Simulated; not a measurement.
# Sn2As2, LDA: a self-consistent calculation at fixed positions

Program: an electronic-structure code (development build), plane waves with its own PAW datasets. The cell is disordered. It was generated, and needn't be a real material.

## Input

Lengths are in Å, energies in eV and positions fractional. Keys for the starting density, mixing and convergence are left out.

```yaml
crystal:
  lattice:
    - [4.50009, 0.504217, 0.1392]
    - [-1.147404, 5.305843, 0.131771]
    - [-0.275417, 0.043717, 4.239743]
  atoms:
    - { symbol: Sn, position: [0.036903, 0.2157, 0.212236] }
    - { symbol: Sn, position: [0.513566, 0.08988, 0.729514] }
    - { symbol: As, position: [0.560308, 0.599675, 0.179283] }
    - { symbol: As, position: [0.969394, 0.72891, 0.685544] }
kpoints:
  mp_grid: { grid: [4, 4, 4], shift: [0.5, 0.0, 0.0] }
magnetization:
  spin_polarized: false
scf:
  occupations: { method: fermi_dirac }
  lower_state_search: "off"
hamiltonian:
  pseudopotentials: { kind: paw }
  xc: lda
basis:
  ecutwfc: 420
```

## Result

- Free energy: -21305.1422 eV per cell, -5326.2856 eV per atom (its zero depends on the PAW datasets)
- Energy extrapolated to zero smearing: -21305.0949 eV per cell
- Valence electrons: 58
- k-points at the start of the run: 32
- Spin: not polarised

Electrons near each atom are the smooth valence density's integral over a sphere (radii in Å: Sn 1.40, As 1.40). The spheres may overlap, only waves up to 11 Å⁻¹ are summed, and the values aren't ionic charges.

| Atom | Electrons |
|---|---|
| Sn 1 | 12.12 |
| Sn 2 | 12.14 |
| As 3 | 13.71 |
| As 4 | 13.72 |

Long-wave Fourier components of the smooth valence density, as its integral over the cell times exp(-iG·r), in electrons:

| h k l | d, Å | Re | Im |
|---|---|---|---|
| 0 1 0 | 5.397 | -0.10 | 3.15 |
| 1 0 0 | 4.506 | 0.39 | 5.35 |
| 0 0 1 | 4.242 | 1.53 | 0.40 |
| 1 -1 0 | 3.641 | 7.24 | -4.30 |
| 0 1 1 | 3.411 | -11.6 | 9.30 |
| 1 1 0 | 3.302 | -4.79 | -2.34 |
| 0 1 -1 | 3.265 | 4.03 | -14.8 |
| 1 0 -1 | 3.133 | -4.14 | -1.35 |
| 1 0 1 | 3.046 | -5.95 | 2.05 |
| 1 -1 -1 | 2.838 | -15.8 | 24.8 |
| 0 2 0 | 2.699 | -9.59 | -21.0 |
| 1 -1 1 | 2.693 | 25.5 | -10.5 |
| 1 1 1 | 2.615 | -22.1 | -21.5 |
| 1 1 -1 | 2.597 | 29.8 | 3.62 |

This state isn't known to be the ground state.
